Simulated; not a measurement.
# Bi2K2F12, LDA: a self-consistent calculation at fixed positions

Program: an electronic-structure code (development build), plane waves with its own PAW datasets. The cell matches entry 1537394 of the Crystallography Open Database, at 0.987 times its volume per atom.

## Input

Lengths are in Å, energies in eV and positions fractional. Keys for the starting density, mixing and convergence are left out.

```yaml
crystal:
  lattice:
    - [5.22450653, 0.0, 0.0]
    - [0.0, 5.22450653, 0.0]
    - [0.0, 0.0, 10.02492012]
  atoms:
    - { symbol: Bi, position: [0.0, 0.0, 0.25] }
    - { symbol: Bi, position: [0.0, 0.0, 0.75] }
    - { symbol: K, position: [0.5, 0.5, 0.0] }
    - { symbol: K, position: [0.5, 0.5, 0.5] }
    - { symbol: F, position: [0.29, 0.71, 0.25] }
    - { symbol: F, position: [0.71, 0.71, 0.75] }
    - { symbol: F, position: [0.71, 0.29, 0.25] }
    - { symbol: F, position: [0.29, 0.29, 0.75] }
    - { symbol: F, position: [0.28, 0.13, 0.11] }
    - { symbol: F, position: [0.13, 0.72, 0.89] }
    - { symbol: F, position: [0.72, 0.87, 0.11] }
    - { symbol: F, position: [0.87, 0.28, 0.89] }
    - { symbol: F, position: [0.72, 0.13, 0.61] }
    - { symbol: F, position: [0.87, 0.72, 0.39] }
    - { symbol: F, position: [0.28, 0.87, 0.61] }
    - { symbol: F, position: [0.13, 0.28, 0.39] }
kpoints:
  mp_grid: { grid: [4, 4, 2], shift: [0.5, 0.5, 0.5] }
magnetization:
  spin_polarized: false
scf:
  occupations: { method: fermi_dirac }
  lower_state_search: "off"
hamiltonian:
  pseudopotentials: { kind: paw }
  xc: lda
basis:
  ecutwfc: 420
```

## Result

- Free energy: -36687.3019 eV per cell, -2292.9564 eV per atom (its zero depends on the PAW datasets)
- Energy extrapolated to zero smearing: -36687.2993 eV per cell
- Valence electrons: 132
- k-points at the start of the run: 3
- Spin: not polarised

Electrons near each atom are the smooth valence density's integral over a sphere (radii in Å: Bi 1.40, K 1.40, F 0.96). The spheres may overlap, only waves up to 11 Å⁻¹ are summed, and the values aren't ionic charges.

| Atom | Electrons |
|---|---|
| Bi 1 | 12.71 |
| Bi 2 | 12.71 |
| K 3 | 7.86 |
| K 4 | 7.86 |
| F 5 | 6.58 |
| F 6 | 6.58 |
| F 7 | 6.58 |
| F 8 | 6.58 |
| F 9 | 6.60 |
| F 10 | 6.60 |
| F 11 | 6.60 |
| F 12 | 6.60 |
| F 13 | 6.60 |
| F 14 | 6.60 |
| F 15 | 6.60 |
| F 16 | 6.60 |

Long-wave Fourier components of the smooth valence density, as its integral over the cell times exp(-iG·r), in electrons:

| h k l | d, Å | Re | Im |
|---|---|---|---|
| 0 1 0 | 5.224 | 14.9 | 0.00 |
| 1 0 0 | 5.224 | 14.9 | 0.00 |
| 0 0 2 | 5.013 | -24.5 | 0.00 |
| 1 1 0 | 3.694 | 25.6 | 0.00 |
| 1 -1 0 | 3.694 | 25.6 | 0.00 |
| 0 1 2 | 3.617 | -21.7 | -20.4 |
| 0 1 -2 | 3.617 | -21.7 | 20.4 |
| 1 0 2 | 3.617 | -21.7 | 20.4 |
| 1 0 -2 | 3.617 | -21.7 | -20.4 |
| 1 1 1 | 3.466 | 0.00 | -0.57 |
| 1 1 -1 | 3.466 | 0.00 | 0.57 |
| 1 -1 1 | 3.466 | 0.00 | 0.57 |
| 1 -1 -1 | 3.466 | 0.00 | -0.57 |
| 1 1 2 | 2.974 | -7.48 | 0.00 |

This state isn't known to be the ground state.
